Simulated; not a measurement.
# CsHg, r2SCAN0: a self-consistent calculation at fixed positions

Program: an electronic-structure code (development build), plane waves with its own PAW datasets. The cell is a known structure type with other elements put in, at an estimated volume. It was generated, and needn't be a real material.

## Input

Lengths are in Å, energies in eV and positions fractional. Keys for the starting density, mixing and convergence are left out.

```yaml
crystal:
  lattice:
    - [4.056997, 0.0, 0.0]
    - [0.0, 4.056997, 0.0]
    - [0.0, 0.0, 4.056997]
  atoms:
    - { symbol: Cs, position: [0.5, 0.5, 0.5] }
    - { symbol: Hg, position: [0.0, 0.0, 0.0] }
kpoints:
  mp_grid: { grid: [3, 3, 3], shift: [0, 0, 0] }
magnetization:
  spin_polarized: false
scf:
  occupations: { method: methfessel_paxton, width: 0.0221 }
hamiltonian:
  pseudopotentials: { kind: paw }
  xc: r2scan0
basis:
  ecutwfc: 500
```

## Result

The hybrid ran on the mesh above. Its free energy and density were then corrected to a 5×5×5 mesh, by adding the change that an r2SCAN run showed between the two meshes.

- Free energy: -19511.0030 eV per cell, -9755.5015 eV per atom (its zero depends on the PAW datasets)
- Valence electrons: 29
- k-points at the start of the run: 4
- Spin: not polarised

Electrons near each atom are the smooth valence density's integral over a sphere (radii in Å: Cs 1.40, Hg 1.40). The spheres may overlap, only waves up to 11 Å⁻¹ are summed, and the values aren't ionic charges.

| Atom | Electrons |
|---|---|
| Cs 1 | 6.73 |
| Hg 2 | 18.61 |

Long-wave Fourier components of the smooth valence density, as the integral over the cell of the density times exp(-iG·r), in electrons:

| h k l | d, Å | Re | Im |
|---|---|---|---|
| 0 0 1 | 4.057 | 10.6 | 0.00 |
| 0 1 0 | 4.057 | 10.6 | 0.00 |
| 1 0 0 | 4.057 | 10.6 | 0.00 |
| 0 1 1 | 2.869 | 14.7 | 0.00 |
| 0 1 -1 | 2.869 | 14.7 | 0.00 |
| 1 0 1 | 2.869 | 14.7 | 0.00 |
| 1 0 -1 | 2.869 | 14.7 | 0.00 |
| 1 1 0 | 2.869 | 14.7 | 0.00 |
| 1 -1 0 | 2.869 | 14.7 | 0.00 |
| 1 1 1 | 2.342 | 8.20 | 0.00 |
| 1 1 -1 | 2.342 | 8.20 | 0.00 |
| 1 -1 1 | 2.342 | 8.20 | 0.00 |
| 1 -1 -1 | 2.342 | 8.20 | 0.00 |
| 0 0 2 | 2.029 | 8.61 | 0.00 |

This state isn't known to be the ground state.
